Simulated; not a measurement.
# Cl4Mn2, PBE: a self-consistent calculation at fixed positions

Program: an electronic-structure code (development build), plane waves with its own PAW datasets. The cell is a known structure type with other elements put in, at an estimated volume. It was generated, and needn't be a real material.

## Input

Lengths are in Å, energies in eV and positions fractional. Keys for the starting density, mixing and convergence are left out.

```yaml
crystal:
  lattice:
    - [0.0, 5.35469172, 0.0]
    - [5.35469172, 0.0, 0.0]
    - [2.67734586, 2.67734586, -5.12356105]
  atoms:
    - { symbol: Cl, position: [0.375, 0.375, 0.75] }
    - { symbol: Cl, position: [0.625, 0.125, 0.25] }
    - { symbol: Cl, position: [0.875, 0.875, 0.75] }
    - { symbol: Cl, position: [0.125, 0.625, 0.25] }
    - { symbol: Mn, position: [0.0, 0.0, 0.0], spin: 4.5, spin_axis: [0.42025, 0.42025, -0.80422] }
    - { symbol: Mn, position: [0.75, 0.25, 0.5], spin: -4.5, spin_axis: [0.42025, 0.42025, -0.80422] }
kpoints:
  mp_grid: { grid: [4, 4, 4], shift: [0.0, 0.0, 0.5] }
magnetization:
  noncollinear: true
  spin_orbit: false
scf:
  occupations: { method: fermi_dirac }
hamiltonian:
  pseudopotentials: { kind: paw }
  xc: pbe
basis:
  ecutwfc: 420
```

## Result

- Free energy: -12121.9603 eV per cell, -2020.3267 eV per atom (its zero depends on the PAW datasets)
- Energy extrapolated to zero smearing: -12121.9603 eV per cell
- Valence electrons: 58
- k-points at the start of the run: 11
- Spin: spinor wavefunctions
- Total spin moment of the cell: about (0.0, 0.0, 0.0) μB

Electrons near each atom are the smooth valence density's integral over a sphere (radii in Å: Cl 1.28, Mn 1.40). The spheres may overlap, only waves up to 11 Å⁻¹ are summed, and the values aren't ionic charges. The spin moments are the program's own, under a smooth weight round each atom that overlaps its neighbours', so an atom can show some of a neighbour's spin and they needn't add up to the total.

| Atom | Electrons | Spin moment (x, y, z), μB |
|---|---|---|
| Cl 1 | 6.31 | 0.00, 0.00, 0.00 |
| Cl 2 | 6.31 | 0.00, 0.00, 0.00 |
| Cl 3 | 6.31 | 0.00, 0.00, 0.00 |
| Cl 4 | 6.31 | 0.00, 0.00, 0.00 |
| Mn 5 | 14.35 | 1.64, 1.64, -3.14 |
| Mn 6 | 14.35 | -1.64, -1.64, 3.14 |

Long-wave Fourier components of the smooth valence density, as the integral over the cell of the density times exp(-iG·r), in electrons:

| h k l | d, Å | Re | Im |
|---|---|---|---|
| 0 1 0 | 4.746 | 12.5 | -12.5 |
| 0 1 1 | 4.746 | 12.5 | 12.5 |
| 1 0 0 | 4.746 | 12.5 | 12.5 |
| 1 0 1 | 4.746 | 12.5 | -12.5 |
| 1 1 0 | 3.045 | 20.8 | 14.4 |
| 1 1 2 | 3.045 | 20.8 | -14.4 |
| 1 -1 1 | 3.045 | 20.8 | 14.4 |
| 1 -1 -1 | 3.045 | 20.8 | -14.4 |
| 0 1 2 | 2.880 | 9.99 | -9.99 |
| 0 1 -1 | 2.880 | 9.99 | 9.99 |
| 1 0 2 | 2.880 | 9.99 | 9.99 |
| 1 0 -1 | 2.880 | 9.99 | -9.99 |
| 0 2 1 | 2.677 | 7.60 | 0.00 |
| 2 0 1 | 2.677 | 7.60 | 0.00 |

This state isn't known to be the ground state.
